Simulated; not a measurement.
# Nb2N2, PBE with spin-orbit coupling: a self-consistent calculation at fixed positions

Program: an electronic-structure code (development build), plane waves with its own PAW datasets. The cell matches entry 1537803 of the Crystallography Open Database, at 1.044 times its volume per atom.

## Input

Lengths are in Å, energies in eV and positions fractional. Keys for the starting density, mixing and convergence are left out.

```yaml
crystal:
  lattice:
    - [2.218907, 2.218907, 4.437814]
    - [4.437814, 2.218907, 2.218907]
    - [2.218907, 4.437814, 2.218907]
  atoms:
    - { symbol: Nb, position: [0.25, 0.25, 0.25], spin: 1, spin_axis: [0.40825, 0.8165, 0.40825] }
    - { symbol: Nb, position: [0.75, 0.75, 0.75], spin: 1, spin_axis: [0.40825, 0.8165, 0.40825] }
    - { symbol: "N", position: [0.0, 0.0, 0.0] }
    - { symbol: "N", position: [0.5, 0.5, 0.5] }
kpoints:
  mp_grid: { grid: [7, 7, 7], shift: [0.0, 0.0, 0.0] }
magnetization:
  noncollinear: true
  spin_orbit: true
scf:
  occupations: { method: fermi_dirac }
hamiltonian:
  pseudopotentials: { kind: paw_fr }
  xc: pbe
basis:
  ecutwfc: 420
```

## Result

- Free energy: -9878.4527 eV per cell, -2469.6132 eV per atom (its zero depends on the PAW datasets)
- Energy extrapolated to zero smearing: -9878.4165 eV per cell
- Valence electrons: 36
- k-points at the start of the run: 100
- Spin: spinor wavefunctions, with every site's spin moment under 0.01 μB

Electrons near each atom are the smooth valence density's integral over a sphere (radii in Å: Nb 1.40, N 1.02). The spheres may overlap, only waves up to 11 Å⁻¹ are summed, and the values aren't ionic charges.

| Atom | Electrons |
|---|---|
| Nb 1 | 11.66 |
| Nb 2 | 11.66 |
| N 3 | 5.04 |
| N 4 | 5.04 |

Long-wave Fourier components of the smooth valence density, as its integral over the cell times exp(-iG·r), in electrons:

| h k l | d, Å | Re | Im |
|---|---|---|---|
| 0 1 1 | 2.562 | -5.26 | 0.00 |
| 1 0 1 | 2.562 | -5.26 | 0.00 |
| 1 1 0 | 2.562 | -5.26 | 0.00 |
| 2 2 2 | 2.562 | -5.26 | 0.00 |
| 1 1 2 | 2.219 | 13.8 | 0.00 |
| 2 1 1 | 2.219 | 13.8 | 0.00 |
| 1 2 1 | 2.219 | 13.8 | 0.00 |
| 0 1 -1 | 1.569 | 6.51 | 0.00 |
| 1 0 -1 | 1.569 | 6.51 | 0.00 |
| 1 -1 0 | 1.569 | 6.51 | 0.00 |
| 2 3 3 | 1.569 | 6.51 | 0.00 |
| 3 2 3 | 1.569 | 6.51 | 0.00 |
| 3 3 2 | 1.569 | 6.51 | 0.00 |
| 3 1 2 | 1.338 | -0.91 | 0.00 |

This state isn't known to be the ground state.
